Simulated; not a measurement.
# GeRbCl3, HSE06: a self-consistent calculation at fixed positions

Program: an electronic-structure code (development build), plane waves with its own PAW datasets. The cell is a known structure type with other elements put in, at an estimated volume. It was generated, and needn't be a real material.

## Input

Lengths are in Å, energies in eV and positions fractional. Keys for the starting density, mixing and convergence are left out.

```yaml
crystal:
  lattice:
    - [5.484863, 0.0, 0.0]
    - [0.0, 5.484863, 0.0]
    - [0.0, 0.0, 5.484863]
  atoms:
    - { symbol: Ge, position: [0.0, 0.0, 0.0] }
    - { symbol: Rb, position: [0.5, 0.5, 0.5] }
    - { symbol: Cl, position: [0.5, 0.0, 0.0] }
    - { symbol: Cl, position: [0.0, 0.5, 0.0] }
    - { symbol: Cl, position: [0.0, 0.0, 0.5] }
kpoints:
  mp_grid: { grid: [2, 2, 2], shift: [0, 0, 0] }
magnetization:
  spin_polarized: false
scf:
  occupations: { method: gaussian, width: 0.0746 }
hamiltonian:
  pseudopotentials: { kind: paw }
  xc: hse06
basis:
  ecutwfc: 420
```

## Result

The hybrid ran on the mesh above. Its free energy and density were then corrected to a 4×4×4 mesh, by adding the change that a PBE run showed between the two meshes.

- Free energy: -10812.3801 eV per cell, -2162.4760 eV per atom (its zero depends on the PAW datasets)
- Valence electrons: 44
- k-points at the start of the run: 4
- Spin: not polarised

Electrons near each atom are the smooth valence density's integral over a sphere (radii in Å: Ge 1.40, Rb 1.40, Cl 1.28). The spheres may overlap, only waves up to 11 Å⁻¹ are summed, and the values aren't ionic charges.

| Atom | Electrons |
|---|---|
| Ge 1 | 12.23 |
| Rb 2 | 7.41 |
| Cl 3 | 6.18 |
| Cl 4 | 6.18 |
| Cl 5 | 6.18 |

Long-wave Fourier components of the smooth valence density, as the integral over the cell of the density times exp(-iG·r), in electrons:

| h k l | d, Å | Re | Im |
|---|---|---|---|
| 0 0 1 | 5.485 | 11.0 | 0.00 |
| 0 1 0 | 5.485 | 11.0 | 0.00 |
| 1 0 0 | 5.485 | 11.0 | 0.00 |
| 0 1 1 | 3.878 | 11.3 | 0.00 |
| 0 1 -1 | 3.878 | 11.3 | 0.00 |
| 1 0 1 | 3.878 | 11.3 | 0.00 |
| 1 0 -1 | 3.878 | 11.3 | 0.00 |
| 1 1 0 | 3.878 | 11.3 | 0.00 |
| 1 -1 0 | 3.878 | 11.3 | 0.00 |
| 1 1 1 | 3.167 | -6.09 | 0.00 |
| 1 1 -1 | 3.167 | -6.09 | 0.00 |
| 1 -1 1 | 3.167 | -6.09 | 0.00 |
| 1 -1 -1 | 3.167 | -6.09 | 0.00 |
| 0 0 2 | 2.742 | 21.9 | 0.00 |

This state isn't known to be the ground state.
